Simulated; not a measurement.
# O6Se2Ag6N2, PBE: a self-consistent calculation at fixed positions

Program: an electronic-structure code (development build), plane waves with its own PAW datasets. The cell is strained, with displaced atoms. It was generated, and needn't be a real material.

## Input

Lengths are in Å, energies in eV and positions fractional. Keys for the starting density, mixing and convergence are left out.

```yaml
crystal:
  lattice:
    - [4.222487, 2.448725, 3.79941]
    - [-4.155449, 2.44471, 3.727173]
    - [0.030042, -4.982935, 3.820967]
  atoms:
    - { symbol: O, position: [0.172166, 0.15587, 0.847403] }
    - { symbol: O, position: [0.834928, 0.16679, 0.147302] }
    - { symbol: O, position: [0.152887, 0.857934, 0.173716] }
    - { symbol: O, position: [0.354385, 0.626975, 0.685016] }
    - { symbol: O, position: [0.66234, 0.696627, 0.346141] }
    - { symbol: O, position: [0.677175, 0.342818, 0.636989] }
    - { symbol: Se, position: [0.990889, 0.990357, 0.991055] }
    - { symbol: Se, position: [0.500943, 0.487194, 0.503007] }
    - { symbol: Ag, position: [0.996028, 0.820384, 0.520948] }
    - { symbol: Ag, position: [0.509712, 0.981687, 0.848254] }
    - { symbol: Ag, position: [0.834639, 0.52223, 0.992167] }
    - { symbol: Ag, position: [0.016836, 0.351972, 0.484409] }
    - { symbol: Ag, position: [0.366255, 0.477166, 0.002492] }
    - { symbol: Ag, position: [0.488495, 0.030382, 0.331064] }
    - { symbol: "N", position: [0.855095, 0.849013, 0.839863] }
    - { symbol: "N", position: [0.340824, 0.354849, 0.355833] }
kpoints:
  mp_grid: { grid: [3, 3, 3], shift: [0.0, 0.5, 0.0] }
magnetization:
  spin_polarized: false
scf:
  occupations: { method: fermi_dirac }
  lower_state_search: "off"
hamiltonian:
  pseudopotentials: { kind: paw }
  xc: pbe
basis:
  ecutwfc: 420
```

## Result

- Free energy: -60638.0908 eV per cell, -3789.8807 eV per atom (its zero depends on the PAW datasets)
- Energy extrapolated to zero smearing: -60638.0863 eV per cell
- Valence electrons: 192
- k-points at the start of the run: 14
- Spin: not polarised

Electrons near each atom are the smooth valence density's integral over a sphere (radii in Å: O 0.95, Se 1.40, Ag 1.40, N 1.02). The spheres may overlap, only waves up to 11 Å⁻¹ are summed, and the values aren't ionic charges.

| Atom | Electrons |
|---|---|
| O 1 | 5.67 |
| O 2 | 5.70 |
| O 3 | 5.69 |
| O 4 | 5.79 |
| O 5 | 5.56 |
| O 6 | 5.82 |
| Se 7 | 17.59 |
| Se 8 | 17.72 |
| Ag 9 | 17.97 |
| Ag 10 | 17.94 |
| Ag 11 | 17.95 |
| Ag 12 | 18.00 |
| Ag 13 | 17.96 |
| Ag 14 | 18.02 |
| N 15 | 5.15 |
| N 16 | 5.07 |

Long-wave Fourier components of the smooth valence density, as its integral over the cell times exp(-iG·r), in electrons:

| h k l | d, Å | Re | Im |
|---|---|---|---|
| 0 0 1 | 6.260 | 1.49 | 1.37 |
| 1 0 0 | 6.160 | -2.56 | 1.71 |
| 0 1 0 | 6.073 | -2.45 | -0.27 |
| 1 0 1 | 4.528 | 1.43 | 4.19 |
| 1 1 0 | 4.475 | 1.69 | 5.94 |
| 0 1 1 | 4.464 | 5.67 | 0.16 |
| 1 0 -1 | 4.265 | 3.29 | 1.65 |
| 0 1 -1 | 4.261 | 15.9 | 3.33 |
| 1 -1 0 | 4.189 | 11.4 | -6.22 |
| 1 1 1 | 3.782 | 2.11 | 0.21 |
| 1 1 -1 | 3.514 | 2.52 | -6.46 |
| 1 -1 1 | 3.495 | 2.55 | 4.09 |
| 1 -1 -1 | 3.468 | 6.34 | -2.73 |
| 0 0 2 | 3.130 | 48.7 | 23.3 |

This state isn't known to be the ground state.
